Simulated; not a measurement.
# Yb4Bi2, PBE: a self-consistent calculation at fixed positions

Program: an electronic-structure code (development build), plane waves with its own PAW datasets. The cell is a known structure type with other elements put in, then strained and with its atoms displaced. It was generated, and needn't be a real material.

## Input

Lengths are in Å, energies in eV and positions fractional. Keys for the starting density, mixing and convergence are left out.

```yaml
crystal:
  lattice:
    - [-0.061062, 4.666729, -0.007617]
    - [4.617111, -0.061062, -0.022294]
    - [2.317086, 2.316179, -8.153056]
  atoms:
    - { symbol: Yb, position: [0.488626, 0.927041, 0.00267] }
    - { symbol: Yb, position: [0.925885, 0.435205, 0.04451] }
    - { symbol: Yb, position: [0.328213, 0.263625, 0.34497] }
    - { symbol: Yb, position: [0.704923, 0.691985, 0.649105] }
    - { symbol: Bi, position: [0.08594, 0.128966, 0.722836] }
    - { symbol: Bi, position: [0.79551, 0.923051, 0.284953] }
kpoints:
  mp_grid: { grid: [4, 4, 3], shift: [0.0, 0.5, 0.5] }
magnetization:
  spin_polarized: false
scf:
  occupations: { method: fermi_dirac }
  lower_state_search: "off"
hamiltonian:
  pseudopotentials: { kind: paw }
  xc: pbe
basis:
  ecutwfc: 420
```

## Result

- Free energy: -79975.1434 eV per cell, -13329.1906 eV per atom (its zero depends on the PAW datasets)
- Energy extrapolated to zero smearing: -79975.0127 eV per cell
- Valence electrons: 126
- k-points at the start of the run: 24
- Spin: not polarised

Electrons near each atom are the smooth valence density's integral over a sphere (radii in Å: Yb 1.40, Bi 1.40). The spheres may overlap, only waves up to 11 Å⁻¹ are summed, and the values aren't ionic charges.

| Atom | Electrons |
|---|---|
| Yb 1 | 22.12 |
| Yb 2 | 22.24 |
| Yb 3 | 22.15 |
| Yb 4 | 22.05 |
| Bi 5 | 13.06 |
| Bi 6 | 13.24 |

Long-wave Fourier components of the smooth valence density, as its integral over the cell times exp(-iG·r), in electrons:

| h k l | d, Å | Re | Im |
|---|---|---|---|
| 0 0 1 | 8.138 | 12.9 | -6.94 |
| 1 0 1 | 4.489 | -7.89 | 9.40 |
| 1 0 0 | 4.481 | -4.38 | 13.9 |
| 0 1 1 | 4.452 | -18.4 | -0.05 |
| 0 1 0 | 4.429 | 8.11 | -3.26 |
| 0 0 2 | 4.069 | 3.32 | -10.4 |
| 1 0 2 | 3.543 | 20.2 | -9.92 |
| 0 1 2 | 3.533 | 15.9 | 20.2 |
| 1 0 -1 | 3.531 | 14.5 | -0.22 |
| 0 1 -1 | 3.499 | 21.1 | 2.66 |
| 1 -1 0 | 3.325 | 14.6 | 5.96 |
| 1 1 1 | 3.239 | 19.7 | -13.1 |
| 1 -1 -1 | 3.083 | -51.5 | 0.42 |
| 1 -1 1 | 3.073 | -53.3 | 16.0 |

This state isn't known to be the ground state.
